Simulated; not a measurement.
# F6PbW2, r2SCAN: a self-consistent calculation at fixed positions

Program: an electronic-structure code (development build), plane waves with its own PAW datasets. The cell is a known structure type with other elements put in, at an estimated volume. It was generated, and needn't be a real material.

## Input

Lengths are in Å, energies in eV and positions fractional. Keys for the starting density, mixing and convergence are left out.

```yaml
crystal:
  lattice:
    - [2.58685997, 4.48056868, 0.0]
    - [-2.58685997, 4.48056868, 0.0]
    - [0.0, 0.0, 5.25043835]
  atoms:
    - { symbol: F, position: [0.37952, 0.62048, 0.29531] }
    - { symbol: F, position: [0.0, 0.37952, 0.29531] }
    - { symbol: F, position: [0.62048, 0.0, 0.29531] }
    - { symbol: F, position: [0.0, 0.62048, 0.70469] }
    - { symbol: F, position: [0.62048, 0.37952, 0.70469] }
    - { symbol: F, position: [0.37952, 0.0, 0.70469] }
    - { symbol: Pb, position: [0.0, 0.0, 0.0] }
    - { symbol: W, position: [0.3333, 0.3334, 0.5] }
    - { symbol: W, position: [0.6667, 0.6666, 0.5] }
kpoints:
  mp_grid: { grid: [4, 4, 4], shift: [0.0, 0.0, 0.5] }
magnetization:
  spin_polarized: false
scf:
  occupations: { method: gaussian, width: 0.1425 }
  lower_state_search: "off"
hamiltonian:
  pseudopotentials: { kind: paw }
  xc: r2scan
basis:
  ecutwfc: 500
```

## Result

- Free energy: -37563.9018 eV per cell, -4173.7669 eV per atom (its zero depends on the PAW datasets)
- Energy extrapolated to zero smearing: -37563.8598 eV per cell
- Valence electrons: 84
- k-points at the start of the run: 20
- Spin: not polarised

Electrons near each atom are the smooth valence density's integral over a sphere (radii in Å: F 0.96, Pb 1.40, W 1.40). The spheres may overlap, only waves up to 11 Å⁻¹ are summed, and the values aren't ionic charges.

| Atom | Electrons |
|---|---|
| F 1 | 6.90 |
| F 2 | 6.90 |
| F 3 | 6.90 |
| F 4 | 6.90 |
| F 5 | 6.90 |
| F 6 | 6.90 |
| Pb 7 | 11.91 |
| W 8 | 13.59 |
| W 9 | 13.59 |

Long-wave Fourier components of the smooth valence density, as its integral over the cell times exp(-iG·r), in electrons:

| h k l | d, Å | Re | Im |
|---|---|---|---|
| 0 0 1 | 5.250 | -21.9 | 0.00 |
| 0 1 0 | 4.481 | -5.73 | 0.00 |
| 1 0 0 | 4.481 | -5.72 | 0.00 |
| 1 1 0 | 4.481 | -5.72 | 0.00 |
| 0 1 1 | 3.408 | 18.3 | 0.00 |
| 0 1 -1 | 3.408 | 18.3 | 0.00 |
| 1 0 1 | 3.408 | 18.3 | 0.00 |
| 1 0 -1 | 3.408 | 18.3 | 0.00 |
| 1 1 1 | 3.408 | 18.3 | 0.00 |
| 1 1 -1 | 3.408 | 18.3 | 0.00 |
| 0 0 2 | 2.625 | -6.27 | 0.00 |
| 1 2 0 | 2.587 | 4.78 | 0.00 |
| 1 -1 0 | 2.587 | 4.78 | 0.00 |
| 2 1 0 | 2.587 | 4.78 | 0.00 |

This state isn't known to be the ground state.
